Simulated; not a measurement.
# S4Si4Hg2, PBE: a self-consistent calculation at fixed positions

Program: an electronic-structure code (development build), plane waves with its own PAW datasets. The cell is a known structure type with other elements put in, then strained and with its atoms displaced. It was generated, and needn't be a real material.

## Input

Lengths are in Å, energies in eV and positions fractional. Keys for the starting density, mixing and convergence are left out.

```yaml
crystal:
  lattice:
    - [6.434295, 0.01263, -0.164885]
    - [0.006175, 3.211112, 0.028084]
    - [-2.690736, 0.074741, 9.181629]
  atoms:
    - { symbol: S, position: [0.289206, 0.294153, 0.995516] }
    - { symbol: S, position: [0.717188, 0.726826, 0.993366] }
    - { symbol: Si, position: [0.654397, 0.234393, 0.472113] }
    - { symbol: Si, position: [0.313425, 0.733636, 0.516539] }
    - { symbol: Hg, position: [0.995978, 0.280132, 0.325005] }
    - { symbol: Hg, position: [0.026584, 0.729392, 0.676493] }
    - { symbol: S, position: [0.531934, 0.202159, 0.698119] }
    - { symbol: S, position: [0.494865, 0.744543, 0.313278] }
    - { symbol: Si, position: [0.897816, 0.246355, 0.882201] }
    - { symbol: Si, position: [0.118176, 0.775486, 0.126754] }
kpoints:
  mp_grid: { grid: [3, 6, 2], shift: [0.5, 0.0, 0.0] }
magnetization:
  spin_polarized: false
scf:
  occupations: { method: fermi_dirac }
  lower_state_search: "off"
hamiltonian:
  pseudopotentials: { kind: paw }
  xc: pbe
basis:
  ecutwfc: 420
```

## Result

- Free energy: -33775.9746 eV per cell, -3377.5975 eV per atom (its zero depends on the PAW datasets)
- Energy extrapolated to zero smearing: -33775.9176 eV per cell
- Valence electrons: 80
- k-points at the start of the run: 20
- Spin: not polarised

Electrons near each atom are the smooth valence density's integral over a sphere (radii in Å: S 1.32, Si 1.40, Hg 1.40). The spheres may overlap, only waves up to 11 Å⁻¹ are summed, and the values aren't ionic charges.

| Atom | Electrons |
|---|---|
| S 1 | 5.25 |
| S 2 | 5.26 |
| Si 3 | 3.44 |
| Si 4 | 3.23 |
| Hg 5 | 18.64 |
| Hg 6 | 18.60 |
| S 7 | 5.31 |
| S 8 | 5.48 |
| Si 9 | 3.34 |
| Si 10 | 3.23 |

Long-wave Fourier components of the smooth valence density, as its integral over the cell times exp(-iG·r), in electrons:

| h k l | d, Å | Re | Im |
|---|---|---|---|
| 0 0 1 | 9.109 | -11.8 | 0.24 |
| 1 0 0 | 6.128 | 24.9 | -2.13 |
| 1 0 -1 | 6.006 | -8.74 | 1.16 |
| 0 0 2 | 4.554 | -12.6 | 1.45 |
| 1 0 1 | 4.488 | -8.46 | 0.88 |
| 1 0 -2 | 4.347 | -10.7 | 1.04 |
| 2 0 -1 | 3.216 | -20.8 | 3.13 |
| 1 0 2 | 3.215 | -17.4 | 0.49 |
| 0 1 0 | 3.211 | -4.42 | 0.29 |
| 1 0 -3 | 3.127 | 19.4 | -1.50 |
| 2 0 0 | 3.064 | 24.1 | -4.47 |
| 0 1 1 | 3.045 | -15.7 | 1.19 |
| 0 0 3 | 3.036 | 31.4 | -0.43 |
| 0 1 -1 | 3.011 | 16.8 | -1.42 |

This state isn't known to be the ground state.
